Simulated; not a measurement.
# Ni2AlGd2, PBE +U: a self-consistent calculation at fixed positions

Program: an electronic-structure code (development build), plane waves with its own PAW datasets. The cell is a known structure type with other elements put in, then strained and with its atoms displaced. It was generated, and needn't be a real material.

## Input

Lengths are in Å, energies in eV and positions fractional. Keys for the starting density, mixing and convergence are left out.

```yaml
crystal:
  lattice:
    - [-2.251662, 2.819092, 4.335068]
    - [4.23004, -0.26196, 0.037596]
    - [1.900134, 2.533579, -4.319882]
  atoms:
    - { symbol: Ni, position: [0.772432, 0.530399, 0.740661], spin: 2.0 }
    - { symbol: Ni, position: [0.290245, 0.56181, 0.260114], spin: 2.0 }
    - { symbol: Al, position: [0.992501, 0.002557, 0.033788] }
    - { symbol: Gd, position: [0.304919, 0.843133, 0.700015], spin: 7.0 }
    - { symbol: Gd, position: [0.698082, 0.2139, 0.265353], spin: 7.0 }
kpoints:
  mp_grid: { grid: [4, 5, 4], shift: [0.5, 0.0, 0.5] }
magnetization:
  spin_polarized: true
scf:
  occupations: { method: fermi_dirac }
hamiltonian:
  pseudopotentials: { kind: paw }
  xc: pbe
  hubbard:
    projectors: all-electron-ortho-atomic
    sites:
      - { species: Gd, l: f, u_eff: 2.76 }
      - { species: Ni, l: d, u_eff: 6.77 }
basis:
  ecutwfc: 420
```

## Result

- Free energy: -30877.3564 eV per cell, -6175.4713 eV per atom (its zero depends on the PAW datasets)
- Energy extrapolated to zero smearing: -30877.2980 eV per cell
- Valence electrons: 75
- k-points at the start of the run: 40
- Spin: collinear
- Total spin moment of the cell: about 15.1 μB

Electrons near each atom are the smooth valence density's integral over a sphere (radii in Å: Ni 1.38, Al 1.40, Gd 1.40). The spheres may overlap, only waves up to 11 Å⁻¹ are summed, and the values aren't ionic charges. The spin moments are the program's own, from other spheres that don't overlap.

| Atom | Electrons | Spin moment, μB |
|---|---|---|
| Ni 1 | 17.61 | 0.94 |
| Ni 2 | 17.63 | -0.91 |
| Al 3 | 2.28 | -0.02 |
| Gd 4 | 15.78 | 7.16 |
| Gd 5 | 15.79 | 7.13 |

Long-wave Fourier components of the smooth valence density, as its integral over the cell times exp(-iG·r), in electrons:

| h k l | d, Å | Re | Im |
|---|---|---|---|
| 1 0 0 | 4.553 | -9.23 | 0.52 |
| 0 0 1 | 4.523 | -5.96 | -0.97 |
| 1 0 -1 | 4.346 | 9.20 | -2.92 |
| 0 1 0 | 3.812 | -17.8 | 6.79 |
| 1 -1 -1 | 3.757 | -25.2 | -2.29 |
| 1 -1 0 | 3.523 | -23.4 | -4.02 |
| 0 1 1 | 3.111 | -16.0 | 0.04 |
| 0 1 -1 | 2.751 | 14.4 | -4.08 |
| 2 -1 -1 | 2.723 | 15.9 | 1.10 |
| 1 0 1 | 2.660 | -6.52 | 6.84 |
| 2 0 -1 | 2.552 | 12.5 | -1.23 |
| 1 1 0 | 2.551 | 16.4 | -4.27 |
| 1 0 -2 | 2.537 | 10.2 | -2.29 |
| 1 -1 -2 | 2.509 | 20.5 | -0.32 |

This state isn't known to be the ground state.
